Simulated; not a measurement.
# InRu, a composed functional: a self-consistent calculation at fixed positions

Program: an electronic-structure code (development build), plane waves with its own PAW datasets. The cell is a known structure type with other elements put in, at an estimated volume. It was generated, and needn't be a real material.

## Input

Lengths are in Å, energies in eV and positions fractional. Keys for the starting density, mixing and convergence are left out.

```yaml
crystal:
  lattice:
    - [3.278627, 0.0, 0.0]
    - [-1.639314, 2.839381, 0.0]
    - [-1.639314, 0.94646, 4.028829]
  atoms:
    - { symbol: In, position: [0.5, 0.5, 0.5] }
    - { symbol: Ru, position: [0.0, 0.0, 0.0] }
kpoints:
  mp_grid: { grid: [4, 4, 3], shift: [0, 0, 0] }
magnetization:
  spin_polarized: false
scf:
  occupations: { method: fermi_dirac }
hamiltonian:
  pseudopotentials: { kind: paw }
  xc: { preset: r2scan0, exx: 0.147 }
basis:
  ecutwfc: 500
```

## Result

The hybrid ran on the mesh above. Its free energy and density were then corrected to a 6×6×5 mesh, by adding the change that an r2SCAN run showed between the two meshes.

- Free energy: -11500.7816 eV per cell, -5750.3908 eV per atom (its zero depends on the PAW datasets)
- Valence electrons: 29
- k-points at the start of the run: 17
- Spin: not polarised

Electrons near each atom are the smooth valence density's integral over a sphere (radii in Å: In 1.40, Ru 1.40). The spheres may overlap, only waves up to 11 Å⁻¹ are summed, and the values aren't ionic charges.

| Atom | Electrons |
|---|---|
| In 1 | 11.61 |
| Ru 2 | 15.00 |

Long-wave Fourier components of the smooth valence density, as its integral over the cell times exp(-iG·r), in electrons:

| h k l | d, Å | Re | Im |
|---|---|---|---|
| 0 0 1 | 4.029 | 2.68 | 0.00 |
| 0 1 0 | 2.764 | 1.91 | 0.00 |
| 1 0 0 | 2.764 | 1.91 | 0.00 |
| 1 -1 -1 | 2.764 | 1.92 | 0.00 |
| 1 -1 0 | 2.570 | 14.7 | 0.00 |
| 1 0 -1 | 2.570 | 14.7 | 0.00 |
| 0 1 1 | 2.570 | 14.7 | 0.00 |
| 0 1 -1 | 2.069 | 11.1 | 0.00 |
| 1 0 1 | 2.069 | 11.1 | 0.00 |
| 1 -1 -2 | 2.069 | 11.1 | 0.00 |
| 0 0 2 | 2.014 | 10.4 | 0.00 |
| 1 -1 1 | 1.841 | 0.71 | 0.00 |
| 1 0 -2 | 1.841 | 0.70 | 0.00 |
| 0 1 2 | 1.841 | 0.70 | 0.00 |

This state isn't known to be the ground state.
